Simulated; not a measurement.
# Li2SbZn, r2SCAN: a self-consistent calculation at fixed positions

Program: an electronic-structure code (development build), plane waves with its own PAW datasets. The cell is a known structure type with other elements put in, then strained and with its atoms displaced. It was generated, and needn't be a real material.

## Input

Lengths are in Å, energies in eV and positions fractional. Keys for the starting density, mixing and convergence are left out.

```yaml
crystal:
  lattice:
    - [0.005639, 3.342497, 3.33996]
    - [3.33, -0.003401, 3.349001]
    - [3.32521, 3.346748, 0.001388]
  atoms:
    - { symbol: Li, position: [0.31805, 0.289407, 0.207512] }
    - { symbol: Li, position: [0.696915, 0.732956, 0.803736] }
    - { symbol: Sb, position: [0.981136, 0.981613, 0.978561] }
    - { symbol: Zn, position: [0.504381, 0.414069, 0.504671] }
kpoints:
  mp_grid: { grid: [5, 5, 5], shift: [0.5, 0.0, 0.5] }
magnetization:
  spin_polarized: false
scf:
  occupations: { method: fermi_dirac }
  lower_state_search: "off"
hamiltonian:
  pseudopotentials: { kind: paw }
  xc: r2scan
basis:
  ecutwfc: 500
```

## Result

- Free energy: -10236.1391 eV per cell, -2559.0348 eV per atom (its zero depends on the PAW datasets)
- Energy extrapolated to zero smearing: -10236.1172 eV per cell
- Valence electrons: 33
- k-points at the start of the run: 63
- Spin: not polarised

Electrons near each atom are the smooth valence density's integral over a sphere (radii in Å: Li 1.40, Sb 1.40, Zn 1.40). The spheres may overlap, only waves up to 11 Å⁻¹ are summed, and the values aren't ionic charges.

| Atom | Electrons |
|---|---|
| Li 1 | 2.85 |
| Li 2 | 2.75 |
| Sb 3 | 13.15 |
| Zn 4 | 11.04 |

Long-wave Fourier components of the smooth valence density, as its integral over the cell times exp(-iG·r), in electrons:

| h k l | d, Å | Re | Im |
|---|---|---|---|
| 0 1 0 | 3.861 | 1.71 | -3.60 |
| 1 1 1 | 3.856 | 2.63 | -0.74 |
| 0 0 1 | 3.854 | 2.37 | 1.65 |
| 1 0 0 | 3.847 | -0.49 | 1.59 |
| 1 0 1 | 3.346 | 14.4 | 2.29 |
| 1 1 0 | 3.344 | 13.9 | 7.06 |
| 0 1 1 | 3.325 | 13.3 | 7.19 |
| 0 1 -1 | 2.368 | 16.0 | 3.68 |
| 2 1 1 | 2.363 | 15.2 | 5.95 |
| 1 2 1 | 2.361 | 12.8 | 8.79 |
| 1 1 2 | 2.359 | 15.8 | 5.95 |
| 1 -1 0 | 2.358 | 16.2 | -3.80 |
| 1 0 -1 | 2.354 | 16.7 | -0.12 |
| 1 2 0 | 2.018 | 4.31 | -3.97 |

This state isn't known to be the ground state.
